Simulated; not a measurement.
# Se4K4, BLYP: a self-consistent calculation at fixed positions

Program: an electronic-structure code (development build), plane waves with its own PAW datasets. The cell is a known structure type with other elements put in, then strained and with its atoms displaced. It was generated, and needn't be a real material.

## Input

Lengths are in Å, energies in eV and positions fractional. Keys for the starting density, mixing and convergence are left out.

```yaml
crystal:
  lattice:
    - [5.49329, -0.021353, -0.013407]
    - [-2.765138, 4.929886, 0.062491]
    - [-0.029256, 0.140569, 11.792915]
  atoms:
    - { symbol: Se, position: [0.329126, 0.643928, 0.637747] }
    - { symbol: Se, position: [0.67757, 0.32897, 0.138977] }
    - { symbol: Se, position: [0.34114, 0.674191, 0.868442] }
    - { symbol: Se, position: [0.663018, 0.325047, 0.368431] }
    - { symbol: K, position: [0.339339, 0.665497, 0.25034] }
    - { symbol: K, position: [0.663892, 0.320173, 0.750252] }
    - { symbol: K, position: [0.993699, 0.006839, 0.001226] }
    - { symbol: K, position: [0.999318, 0.991279, 0.498279] }
kpoints:
  mp_grid: { grid: [4, 4, 2], shift: [0.0, 0.5, 0.5] }
magnetization:
  spin_polarized: false
scf:
  occupations: { method: fermi_dirac, width: 0.1171 }
  lower_state_search: "off"
hamiltonian:
  pseudopotentials: { kind: paw }
  xc: blyp
basis:
  ecutwfc: 420
```

## Result

- Free energy: -28102.6446 eV per cell, -3512.8306 eV per atom (its zero depends on the PAW datasets)
- Energy extrapolated to zero smearing: -28102.6328 eV per cell
- Valence electrons: 100
- k-points at the start of the run: 16
- Spin: not polarised

Electrons near each atom are the smooth valence density's integral over a sphere (radii in Å: Se 1.40, K 1.40). The spheres may overlap, only waves up to 11 Å⁻¹ are summed, and the values aren't ionic charges.

| Atom | Electrons |
|---|---|
| Se 1 | 14.82 |
| Se 2 | 14.83 |
| Se 3 | 14.82 |
| Se 4 | 14.83 |
| K 5 | 7.80 |
| K 6 | 7.80 |
| K 7 | 7.81 |
| K 8 | 7.80 |

Long-wave Fourier components of the smooth valence density, as its integral over the cell times exp(-iG·r), in electrons:

| h k l | d, Å | Re | Im |
|---|---|---|---|
| 0 0 1 | 11.790 | -0.10 | -0.23 |
| 0 0 2 | 5.895 | -7.16 | 0.41 |
| 0 1 0 | 4.918 | -20.3 | -1.52 |
| 1 -1 0 | 4.811 | -20.6 | 2.24 |
| 1 0 0 | 4.781 | -20.5 | 0.82 |
| 0 1 1 | 4.577 | -21.7 | 0.02 |
| 0 1 -1 | 4.502 | 24.0 | 2.13 |
| 1 -1 -1 | 4.479 | 21.8 | 0.03 |
| 1 0 1 | 4.441 | 23.6 | -0.34 |
| 1 -1 1 | 4.431 | -24.4 | 2.88 |
| 1 0 -1 | 4.419 | -23.2 | 0.80 |
| 0 0 3 | 3.930 | -0.14 | -0.09 |
| 0 1 2 | 3.820 | 19.8 | 2.83 |
| 1 -1 -2 | 3.756 | 20.0 | 0.48 |

This state isn't known to be the ground state.
